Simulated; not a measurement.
# GeBaZn2Te4, r2SCAN: a self-consistent calculation at fixed positions

Program: an electronic-structure code (development build), plane waves with its own PAW datasets. The cell is a known structure type with other elements put in, at an estimated volume. It was generated, and needn't be a real material.

## Input

Lengths are in Å, energies in eV and positions fractional. Keys for the starting density, mixing and convergence are left out.

```yaml
crystal:
  lattice:
    - [-3.634422, 3.739984, 4.249771]
    - [3.634422, -3.739984, 4.249771]
    - [3.634422, 3.739984, -4.249771]
  atoms:
    - { symbol: Ge, position: [0.5, 0.5, 0.0] }
    - { symbol: Ba, position: [0.0, 0.0, 0.0] }
    - { symbol: Zn, position: [0.7092, 0.2092, 0.5] }
    - { symbol: Zn, position: [0.2908, 0.7908, 0.5] }
    - { symbol: Te, position: [0.85125, 0.85325, 0.384] }
    - { symbol: Te, position: [0.46925, 0.46725, 0.616] }
    - { symbol: Te, position: [0.14875, 0.53275, 0.002] }
    - { symbol: Te, position: [0.53075, 0.14675, 0.998] }
kpoints:
  mp_grid: { grid: [3, 3, 4], shift: [0.5, 0.0, 0.0] }
magnetization:
  spin_polarized: false
scf:
  occupations: { method: fermi_dirac, width: 0.0374 }
  lower_state_search: "off"
hamiltonian:
  pseudopotentials: { kind: paw }
  xc: r2scan
basis:
  ecutwfc: 500
```

## Result

- Free energy: -44900.8832 eV per cell, -5612.6104 eV per atom (its zero depends on the PAW datasets)
- Energy extrapolated to zero smearing: -44900.8779 eV per cell
- Valence electrons: 112
- k-points at the start of the run: 19
- Spin: not polarised

Electrons near each atom are the smooth valence density's integral over a sphere (radii in Å: Ge 1.40, Ba 1.40, Zn 1.40, Te 1.40). The spheres may overlap, only waves up to 11 Å⁻¹ are summed, and the values aren't ionic charges.

| Atom | Electrons |
|---|---|
| Ge 1 | 13.46 |
| Ba 2 | 7.36 |
| Zn 3 | 11.09 |
| Zn 4 | 11.09 |
| Te 5 | 14.27 |
| Te 6 | 14.27 |
| Te 7 | 14.27 |
| Te 8 | 14.27 |

Long-wave Fourier components of the smooth valence density, as its integral over the cell times exp(-iG·r), in electrons:

| h k l | d, Å | Re | Im |
|---|---|---|---|
| 0 1 -1 | 5.615 | -21.1 | 0.00 |
| 1 0 0 | 5.615 | -21.1 | 0.00 |
| 0 1 0 | 5.524 | -9.97 | 0.00 |
| 1 0 -1 | 5.524 | -9.98 | 0.00 |
| 1 -1 0 | 5.213 | 4.37 | 0.01 |
| 0 0 1 | 5.213 | 4.37 | 0.00 |
| 1 1 -1 | 4.250 | -20.9 | 0.01 |
| 1 -1 1 | 3.740 | 1.36 | 0.01 |
| 1 -1 -1 | 3.634 | 0.74 | -0.01 |
| 0 2 -1 | 3.294 | 27.2 | -32.1 |
| 1 1 0 | 3.294 | 27.2 | 32.1 |
| 1 1 -2 | 3.294 | 27.2 | 32.1 |
| 2 0 -1 | 3.294 | 27.2 | -32.1 |
| 0 1 -2 | 3.097 | 3.49 | -20.8 |

This state isn't known to be the ground state.
